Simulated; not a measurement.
# K2Au8Sn4Hg, r2SCAN: a self-consistent calculation at fixed positions

Program: an electronic-structure code (development build), plane waves with its own PAW datasets. The cell is a crystal's, with a point defect. It was generated, and needn't be a real material.

## Input

Lengths are in Å, energies in eV and positions fractional. Keys for the starting density, mixing and convergence are left out.

```yaml
crystal:
  lattice:
    - [-4.492266, 4.477763, 4.203181]
    - [4.512341, -4.44244, 4.186686]
    - [4.521718, 4.471891, -4.164969]
  atoms:
    - { symbol: K, position: [0.514751, 0.024368, 0.507006] }
    - { symbol: K, position: [0.996523, 0.492044, 0.497853] }
    - { symbol: Au, position: [0.235297, 0.225711, 0.297861] }
    - { symbol: Au, position: [0.770345, 0.065204, 0.01536] }
    - { symbol: Au, position: [0.934147, 0.938768, 0.696144] }
    - { symbol: Au, position: [0.055332, 0.761644, 0.975674] }
    - { symbol: Au, position: [0.747669, 0.448998, 0.011184] }
    - { symbol: Au, position: [0.270871, 0.254629, 0.693195] }
    - { symbol: Au, position: [0.425881, 0.717668, 0.995496] }
    - { symbol: Au, position: [0.565935, 0.587292, 0.316752] }
    - { symbol: Sn, position: [0.603143, 0.601162, 0.707856] }
    - { symbol: Sn, position: [0.401926, 0.099769, 0.00066] }
    - { symbol: Sn, position: [0.892589, 0.887932, 0.296488] }
    - { symbol: Sn, position: [0.101167, 0.381961, 0.993347] }
    - { symbol: Hg, position: [0.764382, 0.435088, 0.741175] }
kpoints:
  mp_grid: { grid: [3, 3, 3], shift: [0.0, 0.0, 0.5] }
magnetization:
  spin_polarized: false
scf:
  occupations: { method: fermi_dirac }
  lower_state_search: "off"
hamiltonian:
  pseudopotentials: { kind: paw }
  xc: r2scan
basis:
  ecutwfc: 500
```

## Result

- Free energy: -146366.4785 eV per cell, -9757.7652 eV per atom (its zero depends on the PAW datasets)
- Energy extrapolated to zero smearing: -146366.4116 eV per cell
- Valence electrons: 246
- k-points at the start of the run: 14
- Spin: not polarised

Electrons near each atom are the smooth valence density's integral over a sphere (radii in Å: K 1.40, Au 1.40, Sn 1.40, Hg 1.40). The spheres may overlap, only waves up to 11 Å⁻¹ are summed, and the values aren't ionic charges.

| Atom | Electrons |
|---|---|
| K 1 | 7.97 |
| K 2 | 7.88 |
| Au 3 | 17.86 |
| Au 4 | 17.85 |
| Au 5 | 17.90 |
| Au 6 | 18.28 |
| Au 7 | 18.59 |
| Au 8 | 17.89 |
| Au 9 | 17.86 |
| Au 10 | 17.88 |
| Sn 11 | 12.93 |
| Sn 12 | 12.18 |
| Sn 13 | 12.22 |
| Sn 14 | 12.25 |
| Hg 15 | 20.28 |

Long-wave Fourier components of the smooth valence density, as its integral over the cell times exp(-iG·r), in electrons:

| h k l | d, Å | Re | Im |
|---|---|---|---|
| 0 0 1 | 6.379 | 45.3 | 18.9 |
| 1 -1 0 | 6.337 | 43.0 | -15.7 |
| 0 1 0 | 6.162 | -15.3 | -5.94 |
| 1 0 0 | 6.147 | 3.27 | 19.4 |
| 1 0 -1 | 6.133 | 17.3 | -4.30 |
| 0 1 -1 | 6.095 | -6.62 | 18.4 |
| 1 -1 -1 | 4.517 | -53.1 | 9.27 |
| 1 -1 1 | 4.475 | -17.9 | -5.87 |
| 1 1 -1 | 4.195 | 14.8 | -6.77 |
| 0 1 1 | 3.654 | 4.01 | 0.24 |
| 1 0 1 | 3.639 | -8.39 | 13.9 |
| 1 0 -2 | 3.631 | -6.73 | -1.40 |
| 1 -2 0 | 3.627 | 14.2 | 16.7 |
| 2 -1 -1 | 3.626 | -2.81 | -24.3 |

This state isn't known to be the ground state.
